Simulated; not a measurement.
# V2F4, HSE06: a self-consistent calculation at fixed positions

Program: an electronic-structure code (development build), plane waves with its own PAW datasets. The cell is a known structure type with other elements put in, at an estimated volume. It was generated, and needn't be a real material.

## Input

Lengths are in Å, energies in eV and positions fractional. Keys for the starting density, mixing and convergence are left out.

```yaml
crystal:
  lattice:
    - [4.75105316, 0.0, 0.0]
    - [0.0, 4.75105316, 0.0]
    - [0.0, 0.0, 3.21968638]
  atoms:
    - { symbol: V, position: [0.0, 0.0, 0.0], spin: 2.0 }
    - { symbol: V, position: [0.5, 0.5, 0.5], spin: 2.0 }
    - { symbol: F, position: [0.30341, 0.30341, 0.0], spin: 0.0 }
    - { symbol: F, position: [0.19659, 0.80341, 0.5], spin: 0.0 }
    - { symbol: F, position: [0.69659, 0.69659, 0.0], spin: 0.0 }
    - { symbol: F, position: [0.80341, 0.19659, 0.5], spin: 0.0 }
kpoints:
  mp_grid: { grid: [2, 2, 3], shift: [0, 0, 0] }
magnetization:
  spin_polarized: true
scf:
  occupations: { method: cold, width: 0.0152 }
  lower_state_search: full
hamiltonian:
  pseudopotentials: { kind: paw }
  xc: hse06
basis:
  ecutwfc: 420
```

## Result

The hybrid ran on the mesh above. Its free energy and density were then corrected to a 4×4×6 mesh, by adding the change that a PBE run showed between the two meshes.

- Free energy: -9062.1401 eV per cell, -1510.3567 eV per atom (its zero depends on the PAW datasets)
- Valence electrons: 54
- Spin: collinear
- Total spin moment of the cell: about 0.0 μB

Electrons near each atom are the smooth valence density's integral over a sphere (radii in Å: V 1.40, F 0.96). The spheres may overlap, only waves up to 11 Å⁻¹ are summed, and the values aren't ionic charges. The spin moments are the program's own, from other spheres that don't overlap.

| Atom | Electrons | Spin moment, μB |
|---|---|---|
| V 1 | 12.31 | -2.25 |
| V 2 | 12.31 | 2.25 |
| F 3 | 6.80 | 0.01 |
| F 4 | 6.80 | -0.01 |
| F 5 | 6.80 | 0.01 |
| F 6 | 6.80 | -0.01 |

Long-wave Fourier components of the smooth valence density, as its integral over the cell times exp(-iG·r), in electrons:

| h k l | d, Å | Re | Im |
|---|---|---|---|
| 1 1 0 | 3.360 | 20.4 | 0.00 |
| 1 -1 0 | 3.360 | 20.4 | 0.00 |
| 0 1 1 | 2.665 | 8.68 | 0.00 |
| 0 1 -1 | 2.665 | 8.68 | 0.00 |
| 1 0 1 | 2.665 | 8.68 | 0.00 |
| 1 0 -1 | 2.665 | 8.68 | 0.00 |
| 0 2 0 | 2.376 | -0.73 | 0.00 |
| 2 0 0 | 2.376 | -0.73 | 0.00 |
| 1 1 1 | 2.325 | -16.6 | 0.00 |
| 1 1 -1 | 2.325 | -16.6 | 0.00 |
| 1 -1 1 | 2.325 | 16.6 | 0.00 |
| 1 -1 -1 | 2.325 | 16.6 | 0.00 |
| 1 2 0 | 2.125 | 10.0 | 0.00 |
| 1 -2 0 | 2.125 | -10.0 | 0.00 |

This state isn't known to be the ground state. A hybrid can settle in a wrong state on a partly filled d or f shell, so these values are doubtful.
